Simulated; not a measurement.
# Cr3Al12, r2SCAN: a self-consistent calculation at fixed positions

Program: an electronic-structure code (development build), plane waves with its own PAW datasets. The cell matches entry 1548892 of the Crystallography Open Database, at 0.992 times its volume per atom.

## Input

Lengths are in Å, energies in eV and positions fractional. Keys for the starting density, mixing and convergence are left out.

```yaml
crystal:
  lattice:
    - [5.144337, 0.0, 0.0]
    - [2.572168, -8.684447, 0.0]
    - [0.916483, 0.0, -5.014696]
  atoms:
    - { symbol: Cr, position: [0.28855, 0.2735, 0.1911] }
    - { symbol: Cr, position: [0.56205, 0.7265, 0.1911] }
    - { symbol: Al, position: [0.2655, 0.0, 0.0048] }
    - { symbol: Cr, position: [0.7728, 0.0, 0.8505] }
    - { symbol: Al, position: [0.6177, 0.0, 0.3647] }
    - { symbol: Al, position: [0.8149, 0.2366, 0.0771] }
    - { symbol: Al, position: [0.0515, 0.7634, 0.0771] }
    - { symbol: Al, position: [0.4526, 0.2454, 0.6757] }
    - { symbol: Al, position: [0.698, 0.7546, 0.6757] }
    - { symbol: Al, position: [0.0236, 0.153, 0.5442] }
    - { symbol: Al, position: [0.1766, 0.847, 0.5442] }
    - { symbol: Al, position: [0.8379, 0.4672, 0.4379] }
    - { symbol: Al, position: [0.3051, 0.5328, 0.4379] }
    - { symbol: Al, position: [0.9929, 0.4924, 0.924] }
    - { symbol: Al, position: [0.4853, 0.5076, 0.924] }
kpoints:
  mp_grid: { grid: [4, 2, 4], shift: [0.0, 0.0, 0.5] }
magnetization:
  spin_polarized: false
scf:
  occupations: { method: fermi_dirac }
  lower_state_search: "off"
hamiltonian:
  pseudopotentials: { kind: paw }
  xc: r2scan
basis:
  ecutwfc: 500
```

## Result

- Free energy: -16634.4515 eV per cell, -1108.9634 eV per atom (its zero depends on the PAW datasets)
- Energy extrapolated to zero smearing: -16634.3545 eV per cell
- Valence electrons: 78
- k-points at the start of the run: 16
- Spin: not polarised

Electrons near each atom are the smooth valence density's integral over a sphere (radii in Å: Cr 1.40, Al 1.40). The spheres may overlap, only waves up to 11 Å⁻¹ are summed, and the values aren't ionic charges.

| Atom | Electrons |
|---|---|
| Cr 1 | 13.59 |
| Cr 2 | 13.59 |
| Al 3 | 2.23 |
| Cr 4 | 13.72 |
| Al 5 | 2.24 |
| Al 6 | 2.30 |
| Al 7 | 2.30 |
| Al 8 | 2.25 |
| Al 9 | 2.25 |
| Al 10 | 2.36 |
| Al 11 | 2.36 |
| Al 12 | 2.29 |
| Al 13 | 2.29 |
| Al 14 | 2.38 |
| Al 15 | 2.38 |

Long-wave Fourier components of the smooth valence density, as its integral over the cell times exp(-iG·r), in electrons:

| h k l | d, Å | Re | Im |
|---|---|---|---|
| 0 1 0 | 8.684 | 7.94 | 0.00 |
| 0 0 1 | 5.015 | 14.5 | -11.4 |
| 1 0 0 | 4.859 | -10.8 | 4.37 |
| 1 1 0 | 4.859 | -10.8 | 4.37 |
| 0 1 1 | 4.343 | 4.70 | 11.6 |
| 0 1 -1 | 4.343 | 4.70 | -11.6 |
| 0 2 0 | 4.342 | -8.79 | 0.00 |
| 1 0 1 | 3.836 | -17.2 | 16.0 |
| 1 1 1 | 3.836 | -17.2 | 16.0 |
| 1 2 0 | 3.810 | 16.8 | 17.8 |
| 1 -1 0 | 3.810 | 16.8 | 17.8 |
| 0 2 1 | 3.283 | -0.83 | 24.8 |
| 0 2 -1 | 3.283 | -0.83 | -24.8 |
| 1 2 1 | 3.253 | 5.43 | -3.74 |

This state isn't known to be the ground state.
